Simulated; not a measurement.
# S8Be6Sr2, PBE: a self-consistent calculation at fixed positions

Program: an electronic-structure code (development build), plane waves with its own PAW datasets. The cell is disordered. It was generated, and needn't be a real material.

## Input

Lengths are in Å, energies in eV and positions fractional. Keys for the starting density, mixing and convergence are left out.

```yaml
crystal:
  lattice:
    - [5.709652, 0.56546, 0.932175]
    - [-1.040115, 6.476388, 0.030861]
    - [0.51951, 2.826818, 7.293392]
  atoms:
    - { symbol: S, position: [0.486164, 0.694421, 0.959018] }
    - { symbol: S, position: [0.554771, 0.848291, 0.378503] }
    - { symbol: Be, position: [0.813275, 0.917622, 0.07725] }
    - { symbol: Be, position: [0.15703, 0.866641, 0.891487] }
    - { symbol: S, position: [0.462169, 0.125778, 0.63849] }
    - { symbol: S, position: [0.251562, 0.140711, 0.3787] }
    - { symbol: S, position: [0.803029, 0.935223, 0.616292] }
    - { symbol: S, position: [0.185835, 0.781183, 0.623796] }
    - { symbol: S, position: [0.565198, 0.254693, 0.982288] }
    - { symbol: S, position: [0.286918, 0.646873, 0.279942] }
    - { symbol: Sr, position: [0.732401, 0.432455, 0.243069] }
    - { symbol: Sr, position: [0.010311, 0.325214, 0.666287] }
    - { symbol: Be, position: [0.159014, 0.507006, 0.921638] }
    - { symbol: Be, position: [0.012389, 0.888204, 0.316528] }
    - { symbol: Be, position: [0.61225, 0.578245, 0.703838] }
    - { symbol: Be, position: [0.168145, 0.137127, 0.010654] }
kpoints:
  mp_grid: { grid: [3, 3, 3], shift: [0.5, 0.0, 0.0] }
magnetization:
  spin_polarized: false
scf:
  occupations: { method: fermi_dirac }
  lower_state_search: "off"
hamiltonian:
  pseudopotentials: { kind: paw }
  xc: pbe
basis:
  ecutwfc: 420
```

## Result

- Free energy: -14859.0853 eV per cell, -928.6928 eV per atom (its zero depends on the PAW datasets)
- Energy extrapolated to zero smearing: -14858.9918 eV per cell
- Valence electrons: 80
- k-points at the start of the run: 14
- Spin: not polarised

Electrons near each atom are the smooth valence density's integral over a sphere (radii in Å: S 1.32, Be 1.31, Sr 1.40). The spheres may overlap, only waves up to 11 Å⁻¹ are summed, and the values aren't ionic charges.

| Atom | Electrons |
|---|---|
| S 1 | 5.31 |
| S 2 | 5.27 |
| Be 3 | 1.64 |
| Be 4 | 1.85 |
| S 5 | 5.30 |
| S 6 | 5.30 |
| S 7 | 5.28 |
| S 8 | 5.41 |
| S 9 | 5.25 |
| S 10 | 5.29 |
| Sr 11 | 8.07 |
| Sr 12 | 8.15 |
| Be 13 | 1.76 |
| Be 14 | 1.67 |
| Be 15 | 1.55 |
| Be 16 | 1.74 |

Long-wave Fourier components of the smooth valence density, as its integral over the cell times exp(-iG·r), in electrons:

| h k l | d, Å | Re | Im |
|---|---|---|---|
| 0 0 1 | 7.031 | -8.27 | 0.56 |
| 0 1 0 | 6.064 | 0.85 | -1.10 |
| 0 1 1 | 5.800 | -4.76 | 5.02 |
| 1 0 0 | 5.556 | -5.96 | -1.77 |
| 1 0 1 | 5.140 | -3.54 | 10.2 |
| 1 -1 0 | 4.471 | -5.53 | 0.91 |
| 1 1 1 | 4.192 | 2.88 | -3.17 |
| 0 1 -1 | 3.919 | -9.78 | -5.16 |
| 1 -1 -1 | 3.853 | 6.94 | -0.64 |
| 1 0 -1 | 3.852 | -7.50 | -2.71 |
| 1 1 0 | 3.803 | 1.77 | -6.17 |
| 0 1 2 | 3.708 | 3.29 | 0.69 |
| 1 -1 1 | 3.697 | -3.63 | -3.96 |
| 0 0 2 | 3.515 | -4.29 | -3.99 |

This state isn't known to be the ground state.
